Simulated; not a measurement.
# AsGa4O8, a composed functional: a self-consistent calculation at fixed positions

Program: an electronic-structure code (development build), plane waves with its own PAW datasets. The cell is disordered. It was generated, and needn't be a real material.

## Input

Lengths are in Å, energies in eV and positions fractional. Keys for the starting density, mixing and convergence are left out.

```yaml
crystal:
  lattice:
    - [4.586214, -0.20195, -0.316308]
    - [-0.060737, 5.730054, 0.01525]
    - [-0.275449, 0.33576, 6.279597]
  atoms:
    - { symbol: As, position: [0.722463, 0.426687, 0.70239] }
    - { symbol: Ga, position: [0.913878, 0.564296, 0.195828] }
    - { symbol: Ga, position: [0.960659, 0.019222, 0.461421] }
    - { symbol: Ga, position: [0.435347, 0.746707, 0.413301] }
    - { symbol: Ga, position: [0.805507, 0.918422, 0.87494] }
    - { symbol: O, position: [0.257108, 0.080382, 0.174394] }
    - { symbol: O, position: [0.214361, 0.366097, 0.593623] }
    - { symbol: O, position: [0.70659, 0.178657, 0.137868] }
    - { symbol: O, position: [0.334534, 0.825319, 0.993619] }
    - { symbol: O, position: [0.335232, 0.067551, 0.75489] }
    - { symbol: O, position: [0.135574, 0.282703, 0.918848] }
    - { symbol: O, position: [0.428452, 0.399481, 0.219261] }
    - { symbol: O, position: [0.473404, 0.159364, 0.461184] }
kpoints:
  mp_grid: { grid: [4, 3, 3], shift: [0.5, 0.5, 0.0] }
magnetization:
  spin_polarized: false
scf:
  occupations: { method: fermi_dirac }
  lower_state_search: "off"
hamiltonian:
  pseudopotentials: { kind: paw }
  xc:
    exchange: { pbe: { weight: 1.0, kappa: 1.117, mu: 0.1516 } }
    correlation: lda
basis:
  ecutwfc: 420
```

## Result

- Free energy: -24542.9102 eV per cell, -1887.9162 eV per atom (its zero depends on the PAW datasets)
- Energy extrapolated to zero smearing: -24542.7627 eV per cell
- Valence electrons: 115
- k-points at the start of the run: 18
- Spin: not polarised

Electrons near each atom are the smooth valence density's integral over a sphere (radii in Å: As 1.40, Ga 1.40, O 0.95). The spheres may overlap, only waves up to 11 Å⁻¹ are summed, and the values aren't ionic charges.

| Atom | Electrons |
|---|---|
| As 1 | 13.53 |
| Ga 2 | 11.61 |
| Ga 3 | 11.73 |
| Ga 4 | 11.72 |
| Ga 5 | 11.62 |
| O 6 | 5.29 |
| O 7 | 5.40 |
| O 8 | 5.37 |
| O 9 | 5.34 |
| O 10 | 5.32 |
| O 11 | 5.30 |
| O 12 | 5.35 |
| O 13 | 5.39 |

Long-wave Fourier components of the smooth valence density, as its integral over the cell times exp(-iG·r), in electrons:

| h k l | d, Å | Re | Im |
|---|---|---|---|
| 0 0 1 | 6.245 | -5.19 | -3.26 |
| 0 1 0 | 5.715 | 7.26 | -7.96 |
| 1 0 0 | 4.566 | -0.93 | 4.67 |
| 0 1 1 | 4.326 | 8.04 | 4.65 |
| 0 1 -1 | 4.114 | -6.23 | -1.56 |
| 1 0 -1 | 3.899 | 14.7 | 2.54 |
| 1 -1 0 | 3.655 | 4.63 | -4.83 |
| 1 0 1 | 3.504 | -1.39 | 4.83 |
| 1 1 0 | 3.486 | -0.49 | -7.80 |
| 1 -1 -1 | 3.337 | -4.57 | -10.2 |
| 0 0 2 | 3.123 | -2.41 | 2.80 |
| 1 1 -1 | 3.117 | -13.6 | 5.04 |
| 1 -1 1 | 2.999 | -5.89 | 3.61 |
| 1 1 1 | 2.975 | -8.90 | 4.20 |

This state isn't known to be the ground state.
